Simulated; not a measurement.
# V2Cl2O2, r2SCAN +U: a self-consistent calculation at fixed positions

Program: an electronic-structure code (development build), plane waves with its own PAW datasets. The cell is strained, with displaced atoms. It was generated, and needn't be a real material.

## Input

Lengths are in Å, energies in eV and positions fractional. Keys for the starting density, mixing and convergence are left out.

```yaml
crystal:
  lattice:
    - [3.74086, 0.010916, -0.025321]
    - [0.00953, 3.262715, -0.01058]
    - [-0.052987, -0.025361, 7.836318]
  atoms:
    - { symbol: V, position: [0.015173, 0.502502, 0.134585] }
    - { symbol: V, position: [0.483257, 0.011027, 0.902905] }
    - { symbol: Cl, position: [0.01756, 0.007256, 0.348803] }
    - { symbol: Cl, position: [0.44678, 0.479157, 0.676527] }
    - { symbol: O, position: [0.016504, 0.982059, 0.956403] }
    - { symbol: O, position: [0.526961, 0.493908, 0.042425] }
kpoints:
  mp_grid: { grid: [5, 6, 3], shift: [0.5, 0.5, 0.0] }
magnetization:
  spin_polarized: true
scf:
  occupations: { method: fermi_dirac }
hamiltonian:
  pseudopotentials: { kind: paw }
  xc: r2scan
  hubbard:
    projectors: all-electron-ortho-atomic
    sites: [{ species: V, l: d, u_eff: 4.6 }]
basis:
  ecutwfc: 500
```

## Result

- Free energy: -9140.9191 eV per cell, -1523.4865 eV per atom (its zero depends on the PAW datasets)
- Energy extrapolated to zero smearing: -9140.9191 eV per cell
- Valence electrons: 52
- k-points at the start of the run: 45
- Spin: collinear
- Total spin moment of the cell: about 4.0 μB

Electrons near each atom are the smooth valence density's integral over a sphere (radii in Å: V 1.40, Cl 1.28, O 0.95). The spheres may overlap, only waves up to 11 Å⁻¹ are summed, and the values aren't ionic charges. The spin moments are the program's own, from other spheres that don't overlap.

| Atom | Electrons | Spin moment, μB |
|---|---|---|
| V 1 | 12.35 | 1.58 |
| V 2 | 12.94 | 1.43 |
| Cl 3 | 6.32 | -0.01 |
| Cl 4 | 6.32 | -0.01 |
| O 5 | 5.88 | -0.01 |
| O 6 | 5.90 | -0.01 |

Long-wave Fourier components of the smooth valence density, as its integral over the cell times exp(-iG·r), in electrons:

| h k l | d, Å | Re | Im |
|---|---|---|---|
| 0 0 1 | 7.836 | 22.2 | -1.42 |
| 0 0 2 | 3.918 | 6.59 | 0.21 |
| 1 0 0 | 3.741 | 0.26 | -3.52 |
| 1 0 -1 | 3.393 | -3.07 | 15.7 |
| 1 0 1 | 3.358 | -0.84 | -15.9 |
| 0 1 0 | 3.263 | 0.00 | -0.82 |
| 0 1 -1 | 3.019 | 0.23 | -6.83 |
| 0 1 1 | 3.005 | 1.30 | 7.31 |
| 1 0 -2 | 2.724 | -3.04 | 6.18 |
| 1 0 2 | 2.687 | -2.65 | -4.62 |
| 0 0 3 | 2.612 | 3.18 | 1.72 |
| 0 1 -2 | 2.515 | 3.84 | -22.0 |
| 0 1 2 | 2.499 | 4.04 | 22.5 |
| 1 1 0 | 2.466 | -1.56 | 0.77 |

This state isn't known to be the ground state.
